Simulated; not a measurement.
# Si2OTa2Pb2, B3LYP: a self-consistent calculation at fixed positions

Program: an electronic-structure code (development build), plane waves with its own PAW datasets. The cell is a known structure type with other elements put in, then strained and with its atoms displaced. It was generated, and needn't be a real material.

## Input

Lengths are in Å, energies in eV and positions fractional. Keys for the starting density, mixing and convergence are left out.

```yaml
crystal:
  lattice:
    - [2.535749, 4.454433, -0.010711]
    - [-2.473448, 4.418463, -0.054762]
    - [0.059388, -0.050961, 6.830868]
  atoms:
    - { symbol: Si, position: [0.982477, 0.985842, 0.260693] }
    - { symbol: Si, position: [0.974578, 0.013426, 0.738762] }
    - { symbol: O, position: [0.027558, 0.98487, 0.512014] }
    - { symbol: Ta, position: [0.337, 0.328776, 0.499187] }
    - { symbol: Ta, position: [0.636958, 0.658657, 0.50322] }
    - { symbol: Pb, position: [0.330967, 0.301115, 0.002178] }
    - { symbol: Pb, position: [0.683373, 0.660031, 0.99679] }
kpoints:
  mp_grid: { grid: [3, 3, 2], shift: [0, 0, 0] }
magnetization:
  spin_polarized: false
scf:
  occupations: { method: fermi_dirac }
hamiltonian:
  pseudopotentials: { kind: paw }
  xc: b3lyp
basis:
  ecutwfc: 420
```

## Result

The hybrid ran on the mesh above. Its free energy and density were then corrected to a 4×4×3 mesh, by adding the change that a BLYP run showed between the two meshes.

- Free energy: -45572.7770 eV per cell, -6510.3967 eV per atom (its zero depends on the PAW datasets)
- Valence electrons: 68
- k-points at the start of the run: 10
- Spin: not polarised

Electrons near each atom are the smooth valence density's integral over a sphere (radii in Å: Si 1.40, O 0.95, Ta 1.40, Pb 1.40). The spheres may overlap, only waves up to 11 Å⁻¹ are summed, and the values aren't ionic charges.

| Atom | Electrons |
|---|---|
| Si 1 | 3.56 |
| Si 2 | 4.26 |
| O 3 | 5.96 |
| Ta 4 | 10.97 |
| Ta 5 | 10.97 |
| Pb 6 | 12.11 |
| Pb 7 | 12.12 |

Long-wave Fourier components of the smooth valence density, as its integral over the cell times exp(-iG·r), in electrons:

| h k l | d, Å | Re | Im |
|---|---|---|---|
| 0 0 1 | 6.830 | -4.12 | 0.67 |
| 1 1 0 | 4.436 | -10.3 | -1.63 |
| 1 0 0 | 4.388 | -10.5 | -0.75 |
| 0 1 0 | 4.335 | -8.51 | -0.92 |
| 1 1 -1 | 3.746 | -10.5 | -0.12 |
| 1 0 1 | 3.705 | -3.99 | 2.18 |
| 0 1 -1 | 3.698 | -4.29 | -1.31 |
| 1 1 1 | 3.695 | -9.07 | 0.60 |
| 1 0 -1 | 3.679 | -3.06 | 1.66 |
| 0 1 1 | 3.623 | -4.64 | -0.81 |
| 0 0 2 | 3.415 | 33.8 | -0.82 |
| 1 1 -2 | 2.726 | -10.3 | -1.09 |
| 0 1 -2 | 2.712 | -8.86 | 0.08 |
| 1 0 2 | 2.705 | -10.4 | -1.74 |

This state isn't known to be the ground state.
